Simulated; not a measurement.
# Na2N2O6, a composed functional: a self-consistent calculation at fixed positions

Program: an electronic-structure code (development build), plane waves with its own PAW datasets. The cell is strained, with displaced atoms. It was generated, and needn't be a real material.

## Input

Lengths are in Å, energies in eV and positions fractional. Keys for the starting density, mixing and convergence are left out.

```yaml
crystal:
  lattice:
    - [2.434945, 4.213252, -0.018989]
    - [-2.707904, 4.370845, 0.000325]
    - [0.069146, -2.873551, 5.404647]
  atoms:
    - { symbol: Na, position: [0.995393, 0.969795, 0.003011] }
    - { symbol: Na, position: [0.495974, 0.503728, 0.502026] }
    - { symbol: "N", position: [0.254662, 0.257536, 0.769046] }
    - { symbol: "N", position: [0.769746, 0.731312, 0.237745] }
    - { symbol: O, position: [0.495576, 0.013311, 0.769605] }
    - { symbol: O, position: [0.232454, 0.475148, 0.742225] }
    - { symbol: O, position: [0.985086, 0.249901, 0.757534] }
    - { symbol: O, position: [0.498385, 0.987899, 0.240285] }
    - { symbol: O, position: [0.725413, 0.524228, 0.26798] }
    - { symbol: O, position: [0.004662, 0.759275, 0.252436] }
kpoints:
  mp_grid: { grid: [4, 4, 4], shift: [0.0, 0.5, 0.5] }
magnetization:
  spin_polarized: false
scf:
  occupations: { method: gaussian, width: 0.2876 }
  lower_state_search: "off"
hamiltonian:
  pseudopotentials: { kind: paw }
  xc: { exchange: { pbe: 0.14, b88: 0.86 }, correlation: lda }
basis:
  ecutwfc: 420
```

## Result

- Free energy: -7232.6171 eV per cell, -723.2617 eV per atom (its zero depends on the PAW datasets)
- Energy extrapolated to zero smearing: -7232.6171 eV per cell
- Valence electrons: 64
- k-points at the start of the run: 32
- Spin: not polarised

Electrons near each atom are the smooth valence density's integral over a sphere (radii in Å: Na 1.40, N 1.02, O 0.95). The spheres may overlap, only waves up to 11 Å⁻¹ are summed, and the values aren't ionic charges.

| Atom | Electrons |
|---|---|
| Na 1 | 8.45 |
| Na 2 | 8.39 |
| N 3 | 7.04 |
| N 4 | 6.62 |
| O 5 | 6.03 |
| O 6 | 6.28 |
| O 7 | 5.94 |
| O 8 | 5.84 |
| O 9 | 5.96 |
| O 10 | 6.16 |

Long-wave Fourier components of the smooth valence density, as its integral over the cell times exp(-iG·r), in electrons:

| h k l | d, Å | Re | Im |
|---|---|---|---|
| 0 0 1 | 5.398 | 1.12 | -0.05 |
| 0 1 0 | 4.369 | -0.21 | 1.44 |
| 1 1 -1 | 4.148 | -0.99 | 2.94 |
| 1 0 0 | 4.136 | 0.02 | 0.16 |
| 0 1 -1 | 3.947 | -3.21 | 1.01 |
| 1 0 -1 | 3.804 | -2.27 | -0.77 |
| 1 1 0 | 3.780 | -2.84 | 1.43 |
| 0 1 1 | 3.026 | 31.6 | 0.30 |
| 1 1 -2 | 2.950 | 26.0 | 2.44 |
| 1 0 1 | 2.931 | 26.4 | 0.52 |
| 0 0 2 | 2.699 | -17.1 | 1.37 |
| 0 1 -2 | 2.629 | -1.20 | 1.41 |
| 1 0 -2 | 2.596 | 0.09 | 0.33 |
| 1 1 1 | 2.578 | -1.89 | 0.34 |

This state isn't known to be the ground state.
